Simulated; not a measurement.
# Ti4O6, PBEsol: a self-consistent calculation at fixed positions

Program: an electronic-structure code (development build), plane waves with its own PAW datasets. The cell matches entry 1010582 of the Crystallography Open Database, at 1.000 times its volume per atom.

## Input

Lengths are in Å, energies in eV and positions fractional. Keys for the starting density, mixing and convergence are left out.

```yaml
crystal:
  lattice:
    - [5.42, 0.0, 0.0]
    - [2.96542, 4.53682, 0.0]
    - [2.96542, 1.6044, 4.24365]
  atoms:
    - { symbol: Ti, position: [0.1, 0.1, 0.1] }
    - { symbol: Ti, position: [0.4, 0.4, 0.4] }
    - { symbol: Ti, position: [0.9, 0.9, 0.9] }
    - { symbol: Ti, position: [0.6, 0.6, 0.6] }
    - { symbol: O, position: [0.7, 0.8, 0.25] }
    - { symbol: O, position: [0.25, 0.7, 0.8] }
    - { symbol: O, position: [0.8, 0.25, 0.7] }
    - { symbol: O, position: [0.3, 0.2, 0.75] }
    - { symbol: O, position: [0.75, 0.3, 0.2] }
    - { symbol: O, position: [0.2, 0.75, 0.3] }
kpoints:
  mp_grid: { grid: [4, 4, 4], shift: [0.0, 0.0, 0.0] }
magnetization:
  spin_polarized: false
scf:
  occupations: { method: fermi_dirac, width: 0.0368 }
  lower_state_search: "off"
hamiltonian:
  pseudopotentials: { kind: paw }
  xc: pbesol
basis:
  ecutwfc: 420
```

## Result

- Free energy: -13245.5734 eV per cell, -1324.5573 eV per atom (its zero depends on the PAW datasets)
- Energy extrapolated to zero smearing: -13245.5713 eV per cell
- Valence electrons: 84
- k-points at the start of the run: 13
- Spin: not polarised

Electrons near each atom are the smooth valence density's integral over a sphere (radii in Å: Ti 1.40, O 0.95). The spheres may overlap, only waves up to 11 Å⁻¹ are summed, and the values aren't ionic charges.

| Atom | Electrons |
|---|---|
| Ti 1 | 15.64 |
| Ti 2 | 15.64 |
| Ti 3 | 15.64 |
| Ti 4 | 15.64 |
| O 5 | 6.37 |
| O 6 | 6.37 |
| O 7 | 6.37 |
| O 8 | 6.37 |
| O 9 | 6.37 |
| O 10 | 6.37 |

Long-wave Fourier components of the smooth valence density, as its integral over the cell times exp(-iG·r), in electrons:

| h k l | d, Å | Re | Im |
|---|---|---|---|
| 0 1 1 | 3.732 | 19.7 | 0.00 |
| 1 0 1 | 3.732 | 19.7 | 0.00 |
| 1 1 0 | 3.732 | 19.7 | 0.00 |
| 1 1 2 | 2.704 | -29.3 | 0.00 |
| 1 2 1 | 2.704 | -29.3 | 0.00 |
| 2 1 1 | 2.704 | -29.3 | 0.00 |
| 0 1 -1 | 2.579 | 17.4 | 0.00 |
| 1 0 -1 | 2.579 | 17.4 | 0.00 |
| 1 -1 0 | 2.579 | 17.4 | 0.00 |
| 2 2 2 | 2.264 | -40.2 | 0.00 |
| 0 2 1 | 2.241 | 8.60 | 0.00 |
| 1 0 2 | 2.241 | 8.60 | 0.00 |
| 0 1 2 | 2.241 | -8.60 | 0.00 |
| 1 2 0 | 2.241 | -8.60 | 0.00 |

This state isn't known to be the ground state.
